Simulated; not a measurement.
# Si2SePr2, HSE06: a self-consistent calculation at fixed positions

Program: an electronic-structure code (development build), plane waves with its own PAW datasets. The cell is a known structure type with other elements put in, at an estimated volume. It was generated, and needn't be a real material.

## Input

Lengths are in Å, energies in eV and positions fractional. Keys for the starting density, mixing and convergence are left out.

```yaml
crystal:
  lattice:
    - [2.10937, 3.653535, 0.0]
    - [-2.10937, 3.653535, 0.0]
    - [0.0, 0.0, 7.413308]
  atoms:
    - { symbol: Si, position: [0.3333, 0.3334, 0.62], spin: 0.0 }
    - { symbol: Si, position: [0.6667, 0.6666, 0.38], spin: 0.0 }
    - { symbol: Se, position: [0.0, 0.0, 0.0], spin: 0.0 }
    - { symbol: Pr, position: [0.3333, 0.3334, 0.29], spin: 2.0 }
    - { symbol: Pr, position: [0.6667, 0.6666, 0.71], spin: 2.0 }
kpoints:
  mp_grid: { grid: [3, 3, 1], shift: [0, 0, 0] }
magnetization:
  spin_polarized: true
scf:
  occupations: { method: gaussian, width: 0.0109 }
hamiltonian:
  pseudopotentials: { kind: paw }
  xc: hse06
basis:
  ecutwfc: 420
```

## Result

The hybrid ran on the mesh above. Its free energy and density were then corrected to a 5×5×3 mesh, by adding the change that a PBE run showed between the two meshes.

- Free energy: -20616.9425 eV per cell, -4123.3885 eV per atom (its zero depends on the PAW datasets)
- Valence electrons: 50
- Spin: collinear
- Total spin moment of the cell: about 4.0 μB

Electrons near each atom are the smooth valence density's integral over a sphere (radii in Å: Si 1.40, Se 1.40, Pr 1.40). The spheres may overlap, only waves up to 11 Å⁻¹ are summed, and the values aren't ionic charges. The spin moments are the program's own, from other spheres that don't overlap.

| Atom | Electrons | Spin moment, μB |
|---|---|---|
| Si 1 | 3.82 | 0.00 |
| Si 2 | 3.82 | -0.03 |
| Se 3 | 14.98 | -0.04 |
| Pr 4 | 10.81 | 1.75 |
| Pr 5 | 10.79 | 1.86 |

Long-wave Fourier components of the smooth valence density, as its integral over the cell times exp(-iG·r), in electrons:

| h k l | d, Å | Re | Im |
|---|---|---|---|
| 0 0 1 | 7.413 | 4.60 | -0.01 |
| 0 0 2 | 3.707 | 0.17 | 0.03 |
| 0 1 0 | 3.654 | 3.36 | -0.02 |
| 1 0 0 | 3.654 | 3.36 | -0.02 |
| 1 1 0 | 3.654 | 3.36 | 0.02 |
| 0 1 1 | 3.277 | 5.29 | 0.01 |
| 0 1 -1 | 3.277 | 23.0 | 0.01 |
| 1 0 1 | 3.277 | 5.28 | 0.01 |
| 1 0 -1 | 3.277 | 23.0 | 0.01 |
| 1 1 1 | 3.277 | 23.0 | -0.01 |
| 1 1 -1 | 3.277 | 5.28 | -0.01 |
| 0 1 2 | 2.602 | 16.3 | -0.02 |
| 0 1 -2 | 2.602 | 11.0 | -0.01 |
| 1 0 2 | 2.602 | 16.3 | -0.02 |

This state isn't known to be the ground state. A hybrid can settle in a wrong state on a partly filled d or f shell, so these values are doubtful.
